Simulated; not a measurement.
# Cr2O4, PBE +U: a self-consistent calculation at fixed positions

Program: an electronic-structure code (development build), plane waves with its own PAW datasets. The cell is a known structure type with other elements put in, at an estimated volume. It was generated, and needn't be a real material.

## Input

Lengths are in Å, energies in eV and positions fractional. Keys for the starting density, mixing and convergence are left out.

```yaml
crystal:
  lattice:
    - [4.48175161, 0.0, 0.0]
    - [0.0, 4.48175161, 0.0]
    - [0.0, 0.0, 2.94608694]
  atoms:
    - { symbol: Cr, position: [0.0, 0.0, 0.0], spin: 2.0 }
    - { symbol: Cr, position: [0.5, 0.5, 0.5], spin: 2.0 }
    - { symbol: O, position: [0.304, 0.304, 0.0] }
    - { symbol: O, position: [0.696, 0.696, 0.0] }
    - { symbol: O, position: [0.804, 0.196, 0.5] }
    - { symbol: O, position: [0.196, 0.804, 0.5] }
kpoints:
  mp_grid: { grid: [4, 4, 6], shift: [0.0, 0.0, 0.0] }
magnetization:
  spin_polarized: true
scf:
  occupations: { method: fermi_dirac, width: 0.0759 }
hamiltonian:
  pseudopotentials: { kind: paw }
  xc: pbe
  hubbard:
    projectors: all-electron-ortho-atomic
    sites: [{ species: Cr, l: d, u_eff: 2.16 }]
basis:
  ecutwfc: 420
```

## Result

- Free energy: -9023.1625 eV per cell, -1503.8604 eV per atom (its zero depends on the PAW datasets)
- Energy extrapolated to zero smearing: -9023.1496 eV per cell
- Valence electrons: 52
- k-points at the start of the run: 24
- Spin: collinear
- Total spin moment of the cell: about 4.0 μB

Electrons near each atom are the smooth valence density's integral over a sphere (radii in Å: Cr 1.40, O 0.95). The spheres may overlap, only waves up to 11 Å⁻¹ are summed, and the values aren't ionic charges. The spin moments are the program's own, from other spheres that don't overlap.

| Atom | Electrons | Spin moment, μB |
|---|---|---|
| Cr 1 | 14.45 | 1.95 |
| Cr 2 | 14.45 | 1.95 |
| O 3 | 5.71 | -0.18 |
| O 4 | 5.71 | -0.18 |
| O 5 | 5.71 | -0.18 |
| O 6 | 5.71 | -0.18 |

Long-wave Fourier components of the smooth valence density, as its integral over the cell times exp(-iG·r), in electrons:

| h k l | d, Å | Re | Im |
|---|---|---|---|
| 1 1 0 | 3.169 | 21.0 | 0.00 |
| 1 -1 0 | 3.169 | 21.0 | 0.00 |
| 0 1 1 | 2.462 | 10.8 | 0.00 |
| 0 1 -1 | 2.462 | 10.8 | 0.00 |
| 1 0 1 | 2.462 | 10.8 | 0.00 |
| 1 0 -1 | 2.462 | 10.8 | 0.00 |
| 0 2 0 | 2.241 | 3.98 | 0.00 |
| 2 0 0 | 2.241 | 3.98 | 0.00 |
| 1 1 1 | 2.158 | -11.8 | 0.00 |
| 1 1 -1 | 2.158 | -11.8 | 0.00 |
| 1 -1 1 | 2.158 | 11.8 | 0.00 |
| 1 -1 -1 | 2.158 | 11.8 | 0.00 |
| 1 2 0 | 2.004 | 7.20 | 0.00 |
| 1 -2 0 | 2.004 | -7.20 | 0.00 |

This state isn't known to be the ground state.
